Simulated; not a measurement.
# F6CdPtB2Os3Lu, a composed functional: a self-consistent calculation at fixed positions

Program: an electronic-structure code (development build), plane waves with its own PAW datasets. The cell is a stack of two films. It was generated, and needn't be a real material.

## Input

Lengths are in Å, energies in eV and positions fractional. Keys for the starting density, mixing and convergence are left out.

```yaml
crystal:
  lattice:
    - [5.424724, -0.047957, 0.0531]
    - [-2.483739, 4.662515, -0.100149]
    - [0.076782, -0.132248, 8.141001]
  atoms:
    - { symbol: F, position: [0.073236, 0.458726, 0.188667] }
    - { symbol: F, position: [0.147239, 0.011839, 0.372167] }
    - { symbol: F, position: [0.998406, 0.98082, 0.042802] }
    - { symbol: F, position: [0.471504, 0.04384, 0.112051] }
    - { symbol: F, position: [0.620699, 0.09269, 0.496843] }
    - { symbol: F, position: [0.522372, 0.514516, 0.307488] }
    - { symbol: Cd, position: [0.860677, 0.544534, 0.446281] }
    - { symbol: Pt, position: [0.244181, 0.273008, 0.163316] }
    - { symbol: B, position: [0.469599, 0.954626, 0.656761] }
    - { symbol: B, position: [0.778029, 0.628347, 0.644111] }
    - { symbol: Os, position: [0.62597, 0.258775, 0.829993] }
    - { symbol: Os, position: [0.639967, 0.766638, 0.84051] }
    - { symbol: Os, position: [0.113822, 0.762595, 0.825465] }
    - { symbol: Lu, position: [0.155729, 0.276817, 0.660706] }
kpoints:
  mp_grid: { grid: [4, 4, 3], shift: [0.0, 0.5, 0.5] }
magnetization:
  spin_polarized: false
scf:
  occupations: { method: fermi_dirac, width: 0.0777 }
  lower_state_search: "off"
hamiltonian:
  pseudopotentials: { kind: paw }
  xc:
    exchange: { pbe: { weight: 1.0, kappa: 0.493, mu: 0.1812 } }
    correlation: lda
basis:
  ecutwfc: 420
```

## Result

- Free energy: -74955.0963 eV per cell, -5353.9355 eV per atom (its zero depends on the PAW datasets)
- Energy extrapolated to zero smearing: -74955.0057 eV per cell
- Valence electrons: 159
- k-points at the start of the run: 24
- Spin: not polarised

Electrons near each atom are the smooth valence density's integral over a sphere (radii in Å: F 0.96, Cd 1.40, Pt 1.40, B 1.15, Os 1.40, Lu 1.40). The spheres may overlap, only waves up to 11 Å⁻¹ are summed, and the values aren't ionic charges.

| Atom | Electrons |
|---|---|
| F 1 | 7.00 |
| F 2 | 6.69 |
| F 3 | 6.88 |
| F 4 | 6.65 |
| F 5 | 6.77 |
| F 6 | 6.83 |
| Cd 7 | 19.19 |
| Pt 8 | 18.57 |
| B 9 | 3.45 |
| B 10 | 3.65 |
| Os 11 | 15.08 |
| Os 12 | 15.04 |
| Os 13 | 14.97 |
| Lu 14 | 22.82 |

Long-wave Fourier components of the smooth valence density, as its integral over the cell times exp(-iG·r), in electrons:

| h k l | d, Å | Re | Im |
|---|---|---|---|
| 0 0 1 | 8.137 | -2.53 | 18.2 |
| 1 0 0 | 4.765 | 12.3 | -10.4 |
| 0 1 0 | 4.639 | -7.76 | -21.2 |
| 1 -1 0 | 4.598 | 14.5 | -13.5 |
| 1 0 1 | 4.115 | -19.6 | -9.16 |
| 1 0 -1 | 4.109 | -2.50 | -7.53 |
| 0 1 -1 | 4.087 | 23.3 | -0.30 |
| 0 0 2 | 4.068 | -19.0 | 2.94 |
| 1 -1 1 | 4.062 | -2.22 | -0.18 |
| 0 1 1 | 3.975 | 9.67 | 12.7 |
| 1 -1 -1 | 3.947 | 9.80 | 11.6 |
| 0 1 -2 | 3.109 | 44.7 | 13.9 |
| 1 -1 2 | 3.099 | 16.0 | -28.4 |
| 1 0 2 | 3.096 | -28.9 | 12.0 |

This state isn't known to be the ground state.
